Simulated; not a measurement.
# Gd2NiO5Y, PBE: a self-consistent calculation at fixed positions

Program: an electronic-structure code (development build), plane waves with its own PAW datasets. The cell is a known structure type with other elements put in, then strained and with its atoms displaced. It was generated, and needn't be a real material.

## Input

Lengths are in Å, energies in eV and positions fractional. Keys for the starting density, mixing and convergence are left out.

```yaml
crystal:
  lattice:
    - [0.004837, 5.711679, 0.012116]
    - [3.679439, 0.003137, -0.010098]
    - [1.857467, 2.845478, -5.603389]
  atoms:
    - { symbol: Gd, position: [0.208086, 0.185542, 0.62313] }
    - { symbol: Gd, position: [0.816635, 0.819902, 0.400288] }
    - { symbol: Ni, position: [0.028832, 0.521902, 0.999813] }
    - { symbol: O, position: [0.417534, 0.635613, 0.676878] }
    - { symbol: O, position: [0.943603, 0.686773, 0.69125] }
    - { symbol: O, position: [0.607897, 0.306569, 0.312935] }
    - { symbol: O, position: [0.089926, 0.353326, 0.259701] }
    - { symbol: O, position: [0.050536, 0.002189, 0.985855] }
    - { symbol: "Y", position: [0.495873, 0.07212, 0.976627] }
kpoints:
  mp_grid: { grid: [4, 5, 3], shift: [0.5, 0.5, 0.0] }
magnetization:
  spin_polarized: false
scf:
  occupations: { method: fermi_dirac }
  lower_state_search: "off"
hamiltonian:
  pseudopotentials: { kind: paw }
  xc: pbe
basis:
  ecutwfc: 420
```

## Result

- Free energy: -31183.5206 eV per cell, -3464.8356 eV per atom (its zero depends on the PAW datasets)
- Energy extrapolated to zero smearing: -31182.7954 eV per cell
- Valence electrons: 95
- k-points at the start of the run: 30
- Spin: not polarised

Electrons near each atom are the smooth valence density's integral over a sphere (radii in Å: Gd 1.40, Ni 1.38, O 0.95, Y 1.40). The spheres may overlap, only waves up to 11 Å⁻¹ are summed, and the values aren't ionic charges.

| Atom | Electrons |
|---|---|
| Gd 1 | 16.33 |
| Gd 2 | 16.21 |
| Ni 3 | 18.78 |
| O 4 | 5.69 |
| O 5 | 5.67 |
| O 6 | 5.63 |
| O 7 | 5.70 |
| O 8 | 5.88 |
| Y 9 | 8.68 |

Long-wave Fourier components of the smooth valence density, as its integral over the cell times exp(-iG·r), in electrons:

| h k l | d, Å | Re | Im |
|---|---|---|---|
| 0 0 1 | 5.604 | 0.30 | 2.89 |
| 1 0 0 | 5.098 | 23.4 | -5.91 |
| 1 0 1 | 5.080 | 25.9 | -7.83 |
| 0 1 1 | 3.502 | -10.0 | -1.49 |
| 0 1 0 | 3.490 | -4.18 | -1.25 |
| 1 0 -1 | 3.133 | -5.94 | -4.06 |
| 1 0 2 | 3.121 | -10.2 | -1.79 |
| 1 1 1 | 3.096 | 4.40 | 1.29 |
| 1 -1 0 | 3.091 | 6.45 | -4.53 |
| 2 0 1 | 2.856 | 24.0 | -8.96 |
| 0 0 2 | 2.802 | 12.2 | -1.02 |
| 1 -1 -1 | 2.714 | -29.6 | -3.98 |
| 1 1 2 | 2.712 | -27.1 | 7.04 |
| 1 1 0 | 2.707 | -25.5 | 8.28 |

This state isn't known to be the ground state.
